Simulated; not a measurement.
# Ga2Sr2Sn2, a composed functional: a self-consistent calculation at fixed positions

Program: an electronic-structure code (development build), plane waves with its own PAW datasets. The cell is a known structure type with other elements put in, at an estimated volume. It was generated, and needn't be a real material.

## Input

Lengths are in Å, energies in eV and positions fractional. Keys for the starting density, mixing and convergence are left out.

```yaml
crystal:
  lattice:
    - [4.564821, 0.0, 0.0]
    - [-2.282411, 3.953255, 0.0]
    - [0.0, 0.0, 9.126825]
  atoms:
    - { symbol: Ga, position: [0.3333, 0.6667, 0.25] }
    - { symbol: Ga, position: [0.6666, 0.3333, 0.75] }
    - { symbol: Sr, position: [0.0, 0.0, 0.0] }
    - { symbol: Sr, position: [0.0, 0.0, 0.5] }
    - { symbol: Sn, position: [0.3333, 0.6667, 0.75] }
    - { symbol: Sn, position: [0.6666, 0.3333, 0.25] }
kpoints:
  mp_grid: { grid: [5, 5, 2], shift: [0.0, 0.0, 0.0] }
magnetization:
  spin_polarized: false
scf:
  occupations: { method: methfessel_paxton, width: 0.0489 }
  lower_state_search: "off"
hamiltonian:
  pseudopotentials: { kind: paw }
  xc: { exchange: rpw86, correlation: pbe }
basis:
  ecutwfc: 420
```

## Result

- Free energy: -26939.8891 eV per cell, -4489.9815 eV per atom (its zero depends on the PAW datasets)
- Energy extrapolated to zero smearing: -26939.8887 eV per cell
- Valence electrons: 74
- k-points at the start of the run: 18
- Spin: not polarised

Electrons near each atom are the smooth valence density's integral over a sphere (radii in Å: Ga 1.40, Sr 1.40, Sn 1.40). The spheres may overlap, only waves up to 11 Å⁻¹ are summed, and the values aren't ionic charges.

| Atom | Electrons |
|---|---|
| Ga 1 | 12.10 |
| Ga 2 | 12.10 |
| Sr 3 | 8.01 |
| Sr 4 | 8.01 |
| Sn 5 | 12.41 |
| Sn 6 | 12.41 |

Long-wave Fourier components of the smooth valence density, as its integral over the cell times exp(-iG·r), in electrons:

| h k l | d, Å | Re | Im |
|---|---|---|---|
| 0 0 2 | 4.563 | -29.8 | 0.00 |
| 0 1 0 | 3.953 | -8.39 | 0.00 |
| 1 0 0 | 3.953 | -8.40 | -0.01 |
| 1 -1 0 | 3.953 | -8.40 | -0.01 |
| 0 1 1 | 3.628 | 0.92 | 0.00 |
| 0 1 -1 | 3.628 | -0.92 | 0.00 |
| 1 0 1 | 3.628 | -0.92 | 0.00 |
| 1 0 -1 | 3.628 | 0.92 | 0.00 |
| 1 -1 1 | 3.628 | 0.92 | 0.00 |
| 1 -1 -1 | 3.628 | -0.92 | 0.00 |
| 0 1 2 | 2.988 | 26.4 | 0.00 |
| 0 1 -2 | 2.988 | 26.4 | 0.00 |
| 1 0 2 | 2.988 | 26.4 | 0.01 |
| 1 0 -2 | 2.988 | 26.4 | 0.01 |

This state isn't known to be the ground state.
